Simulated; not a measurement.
# Ni3Al3, r2SCAN: a self-consistent calculation at fixed positions

Program: an electronic-structure code (development build), plane waves with its own PAW datasets. The cell is a known structure type with other elements put in, at an estimated volume. It was generated, and needn't be a real material.

## Input

Lengths are in Å, energies in eV and positions fractional. Keys for the starting density, mixing and convergence are left out.

```yaml
crystal:
  lattice:
    - [4.69245, 0.0, 0.0]
    - [-2.346225, 4.063784, 0.0]
    - [0.0, 0.0, 3.969581]
  atoms:
    - { symbol: Ni, position: [0.5, 0.0, 0.0] }
    - { symbol: Ni, position: [0.5, 0.5, 0.0] }
    - { symbol: Ni, position: [0.0, 0.5, 0.0] }
    - { symbol: Al, position: [0.3333, 0.6667, 0.5] }
    - { symbol: Al, position: [0.6666, 0.3333, 0.5] }
    - { symbol: Al, position: [0.0, 0.0, 0.0] }
kpoints:
  mp_grid: { grid: [5, 5, 5], shift: [0.0, 0.0, 0.0] }
magnetization:
  spin_polarized: false
scf:
  occupations: { method: fermi_dirac }
  lower_state_search: "off"
hamiltonian:
  pseudopotentials: { kind: paw }
  xc: r2scan
basis:
  ecutwfc: 500
```

## Result

- Free energy: -19159.8244 eV per cell, -3193.3041 eV per atom (its zero depends on the PAW datasets)
- Energy extrapolated to zero smearing: -19159.7859 eV per cell
- Valence electrons: 63
- k-points at the start of the run: 27
- Spin: not polarised

Electrons near each atom are the smooth valence density's integral over a sphere (radii in Å: Ni 1.38, Al 1.40). The spheres may overlap, only waves up to 11 Å⁻¹ are summed, and the values aren't ionic charges.

| Atom | Electrons |
|---|---|
| Ni 1 | 18.43 |
| Ni 2 | 18.43 |
| Ni 3 | 18.43 |
| Al 4 | 2.56 |
| Al 5 | 2.56 |
| Al 6 | 2.47 |

Long-wave Fourier components of the smooth valence density, as its integral over the cell times exp(-iG·r), in electrons:

| h k l | d, Å | Re | Im |
|---|---|---|---|
| 0 1 0 | 4.064 | -15.4 | 0.00 |
| 1 0 0 | 4.064 | -15.4 | 0.00 |
| 1 -1 0 | 4.064 | -15.4 | 0.00 |
| 0 0 1 | 3.970 | 44.6 | 0.00 |
| 0 1 1 | 2.840 | -12.4 | 0.00 |
| 0 1 -1 | 2.840 | -12.4 | 0.00 |
| 1 0 1 | 2.840 | -12.4 | 0.00 |
| 1 0 -1 | 2.840 | -12.4 | 0.00 |
| 1 -1 1 | 2.840 | -12.4 | 0.00 |
| 1 -1 -1 | 2.840 | -12.4 | 0.00 |
| 1 1 0 | 2.346 | -11.8 | 0.00 |
| 1 -2 0 | 2.346 | -11.8 | 0.00 |
| 2 -1 0 | 2.346 | -11.8 | 0.00 |
| 0 2 0 | 2.032 | 31.6 | 0.00 |

This state isn't known to be the ground state.
